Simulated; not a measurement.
# BaAlGeHIn2Lu6N2, a composed functional: a self-consistent calculation at fixed positions

Program: an electronic-structure code (development build), plane waves with its own PAW datasets. The cell is a stack of two films. It was generated, and needn't be a real material.

## Input

Lengths are in Å, energies in eV and positions fractional. Keys for the starting density, mixing and convergence are left out.

```yaml
crystal:
  lattice:
    - [4.282504, 0.04747, -0.021821]
    - [0.052056, 4.775742, 0.100245]
    - [-0.067938, 0.284601, 13.873644]
  atoms:
    - { symbol: Ba, position: [0.802136, 0.899686, 0.138011] }
    - { symbol: Al, position: [0.29942, 0.435749, 0.050173] }
    - { symbol: Ge, position: [0.294079, 0.360061, 0.228203] }
    - { symbol: H, position: [0.279707, 0.772488, 0.044236] }
    - { symbol: In, position: [0.981434, 0.476164, 0.552019] }
    - { symbol: In, position: [0.989136, 0.49094, 0.877497] }
    - { symbol: Lu, position: [0.975413, 0.991372, 0.387075] }
    - { symbol: Lu, position: [0.979159, 0.981493, 0.712653] }
    - { symbol: Lu, position: [0.482933, 0.485216, 0.386609] }
    - { symbol: Lu, position: [0.47692, 0.479254, 0.716332] }
    - { symbol: Lu, position: [0.483157, 0.98571, 0.548064] }
    - { symbol: Lu, position: [0.488233, 0.992892, 0.876453] }
    - { symbol: "N", position: [0.482018, 0.983563, 0.388201] }
    - { symbol: "N", position: [0.478037, 0.977056, 0.711764] }
kpoints:
  mp_grid: { grid: [4, 4, 2], shift: [0.5, 0.0, 0.0] }
magnetization:
  spin_polarized: false
scf:
  occupations: { method: fermi_dirac }
  lower_state_search: "off"
hamiltonian:
  pseudopotentials: { kind: paw }
  xc: { exchange: slater, correlation: pbe }
basis:
  ecutwfc: 420
```

## Result

- Free energy: -108419.6368 eV per cell, -7744.2598 eV per atom (its zero depends on the PAW datasets)
- Energy extrapolated to zero smearing: -108419.5382 eV per cell
- Valence electrons: 214
- k-points at the start of the run: 16
- Spin: not polarised

Electrons near each atom are the smooth valence density's integral over a sphere (radii in Å: Ba 1.40, Al 1.40, Ge 1.40, H 0.66, In 1.40, Lu 1.40, N 1.02). The spheres may overlap, only waves up to 11 Å⁻¹ are summed, and the values aren't ionic charges.

| Atom | Electrons |
|---|---|
| Ba 1 | 7.37 |
| Al 2 | 2.17 |
| Ge 3 | 13.03 |
| H 4 | 0.64 |
| In 5 | 11.69 |
| In 6 | 11.61 |
| Lu 7 | 23.25 |
| Lu 8 | 23.34 |
| Lu 9 | 23.15 |
| Lu 10 | 23.08 |
| Lu 11 | 23.18 |
| Lu 12 | 22.93 |
| N 13 | 4.90 |
| N 14 | 4.96 |

Long-wave Fourier components of the smooth valence density, as its integral over the cell times exp(-iG·r), in electrons:

| h k l | d, Å | Re | Im |
|---|---|---|---|
| 0 0 1 | 13.864 | -50.0 | 32.7 |
| 0 0 2 | 6.932 | -20.3 | 29.3 |
| 0 1 0 | 4.772 | 26.3 | -4.66 |
| 0 0 3 | 4.621 | 4.91 | -21.6 |
| 0 1 1 | 4.571 | -13.8 | 17.2 |
| 0 1 -1 | 4.455 | 0.41 | -14.6 |
| 1 0 0 | 4.282 | -31.3 | -10.1 |
| 1 0 -1 | 4.103 | 12.1 | 9.57 |
| 1 0 1 | 4.079 | 1.03 | -9.40 |
| 0 1 2 | 4.009 | 13.2 | 12.7 |
| 0 1 -2 | 3.856 | 10.7 | 3.58 |
| 1 0 -2 | 3.660 | -3.45 | 16.1 |
| 1 0 2 | 3.626 | -2.98 | -0.25 |
| 0 0 4 | 3.466 | -26.4 | 25.1 |

This state isn't known to be the ground state.
